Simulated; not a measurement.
# Ca2Al4, r2SCAN: a self-consistent calculation at fixed positions

Program: an electronic-structure code (development build), plane waves with its own PAW datasets. The cell is a known structure type with other elements put in, at an estimated volume. It was generated, and needn't be a real material.

## Input

Lengths are in Å, energies in eV and positions fractional. Keys for the starting density, mixing and convergence are left out.

```yaml
crystal:
  lattice:
    - [4.012948, 0.0, 0.0]
    - [2.006474, -7.291571, 0.0]
    - [0.0, 0.0, -3.940926]
  atoms:
    - { symbol: Ca, position: [0.0974, 0.8052, 0.75] }
    - { symbol: Ca, position: [0.9026, 0.1948, 0.25] }
    - { symbol: Al, position: [0.4342, 0.1316, 0.75] }
    - { symbol: Al, position: [0.5658, 0.8684, 0.25] }
    - { symbol: Al, position: [0.7449, 0.5102, 0.75] }
    - { symbol: Al, position: [0.2551, 0.4898, 0.25] }
kpoints:
  mp_grid: { grid: [5, 3, 5], shift: [0.0, 0.5, 0.5] }
magnetization:
  spin_polarized: false
scf:
  occupations: { method: fermi_dirac }
  lower_state_search: "off"
hamiltonian:
  pseudopotentials: { kind: paw }
  xc: r2scan
basis:
  ecutwfc: 500
```

## Result

- Free energy: -5803.4101 eV per cell, -967.2350 eV per atom (its zero depends on the PAW datasets)
- Energy extrapolated to zero smearing: -5803.3380 eV per cell
- Valence electrons: 32
- k-points at the start of the run: 24
- Spin: not polarised

Electrons near each atom are the smooth valence density's integral over a sphere (radii in Å: Ca 1.40, Al 1.40). The spheres may overlap, only waves up to 11 Å⁻¹ are summed, and the values aren't ionic charges.

| Atom | Electrons |
|---|---|
| Ca 1 | 8.75 |
| Ca 2 | 8.75 |
| Al 3 | 2.11 |
| Al 4 | 2.11 |
| Al 5 | 2.03 |
| Al 6 | 2.03 |

Long-wave Fourier components of the smooth valence density, as the integral over the cell of the density times exp(-iG·r), in electrons:

| h k l | d, Å | Re | Im |
|---|---|---|---|
| 0 1 0 | 7.292 | 4.55 | 0.00 |
| 1 0 0 | 3.869 | 9.00 | 0.00 |
| 1 1 0 | 3.869 | 8.99 | 0.00 |
| 0 2 0 | 3.646 | -8.31 | 0.00 |
| 0 1 1 | 3.467 | -10.7 | 0.00 |
| 0 1 -1 | 3.467 | 10.7 | 0.00 |
| 1 2 0 | 3.095 | -3.27 | 0.00 |
| 1 -1 0 | 3.095 | -3.27 | 0.00 |
| 1 0 1 | 2.761 | 5.62 | 0.00 |
| 1 0 -1 | 2.761 | -5.62 | 0.00 |
| 1 1 1 | 2.761 | -5.62 | 0.00 |
| 1 1 -1 | 2.761 | 5.62 | 0.00 |
| 0 2 1 | 2.676 | -5.95 | 0.00 |
| 0 2 -1 | 2.676 | 5.95 | 0.00 |

This state isn't known to be the ground state.
